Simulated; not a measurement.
# O8Cs4Be2, r2SCAN: a self-consistent calculation at fixed positions

Program: an electronic-structure code (development build), plane waves with its own PAW datasets. The cell is a known structure type with other elements put in, at an estimated volume. It was generated, and needn't be a real material.

## Input

Lengths are in Å, energies in eV and positions fractional. Keys for the starting density, mixing and convergence are left out.

```yaml
crystal:
  lattice:
    - [0.0, 6.324011, 0.0]
    - [6.460352, -3.162006, 0.0]
    - [3.442003, 0.0, -7.113793]
  atoms:
    - { symbol: O, position: [0.084, 0.168, 0.649] }
    - { symbol: O, position: [0.916, 0.832, 0.351] }
    - { symbol: Cs, position: [0.517, 0.034, 0.757] }
    - { symbol: Cs, position: [0.483, 0.966, 0.243] }
    - { symbol: O, position: [0.38, 0.282, 0.926] }
    - { symbol: O, position: [0.098, 0.718, 0.074] }
    - { symbol: O, position: [0.62, 0.718, 0.074] }
    - { symbol: O, position: [0.902, 0.282, 0.926] }
    - { symbol: O, position: [0.336, 0.672, 0.623] }
    - { symbol: O, position: [0.664, 0.328, 0.377] }
    - { symbol: Be, position: [0.175, 0.35, 0.773] }
    - { symbol: Be, position: [0.825, 0.65, 0.227] }
    - { symbol: Cs, position: [0.846, 0.692, 0.738] }
    - { symbol: Cs, position: [0.154, 0.308, 0.262] }
kpoints:
  mp_grid: { grid: [3, 3, 3], shift: [0.0, 0.5, 0.0] }
magnetization:
  spin_polarized: false
scf:
  occupations: { method: fermi_dirac, width: 0.0615 }
  lower_state_search: "off"
hamiltonian:
  pseudopotentials: { kind: paw }
  xc: r2scan
basis:
  ecutwfc: 500
```

## Result

- Free energy: -27464.2705 eV per cell, -1961.7336 eV per atom (its zero depends on the PAW datasets)
- Energy extrapolated to zero smearing: -27464.0328 eV per cell
- Valence electrons: 88
- k-points at the start of the run: 10
- Spin: not polarised

Electrons near each atom are the smooth valence density's integral over a sphere (radii in Å: O 0.95, Cs 1.40, Be 1.31). The spheres may overlap, only waves up to 11 Å⁻¹ are summed, and the values aren't ionic charges.

| Atom | Electrons |
|---|---|
| O 1 | 5.40 |
| O 2 | 5.40 |
| Cs 3 | 6.69 |
| Cs 4 | 6.69 |
| O 5 | 5.37 |
| O 6 | 5.37 |
| O 7 | 5.37 |
| O 8 | 5.37 |
| O 9 | 5.38 |
| O 10 | 5.38 |
| Be 11 | 2.25 |
| Be 12 | 2.25 |
| Cs 13 | 6.68 |
| Cs 14 | 6.68 |

Long-wave Fourier components of the smooth valence density, as its integral over the cell times exp(-iG·r), in electrons:

| h k l | d, Å | Re | Im |
|---|---|---|---|
| 0 0 1 | 7.114 | 5.53 | 0.00 |
| 0 1 1 | 5.947 | 0.70 | 0.00 |
| 0 1 0 | 5.815 | 2.33 | 0.00 |
| 1 0 0 | 5.556 | 0.64 | 0.00 |
| 1 -1 0 | 5.556 | 0.64 | 0.00 |
| 1 0 1 | 4.901 | 1.18 | 0.00 |
| 1 -1 -1 | 4.901 | 1.18 | 0.00 |
| 1 0 -1 | 3.994 | -4.95 | 0.00 |
| 1 -1 1 | 3.994 | -4.95 | 0.00 |
| 0 1 2 | 3.878 | 9.43 | 0.00 |
| 0 1 -1 | 3.769 | -7.20 | 0.00 |
| 0 0 2 | 3.557 | -8.11 | 0.00 |
| 1 1 1 | 3.542 | -3.98 | 0.00 |
| 1 -2 -1 | 3.542 | -3.98 | 0.00 |

This state isn't known to be the ground state.
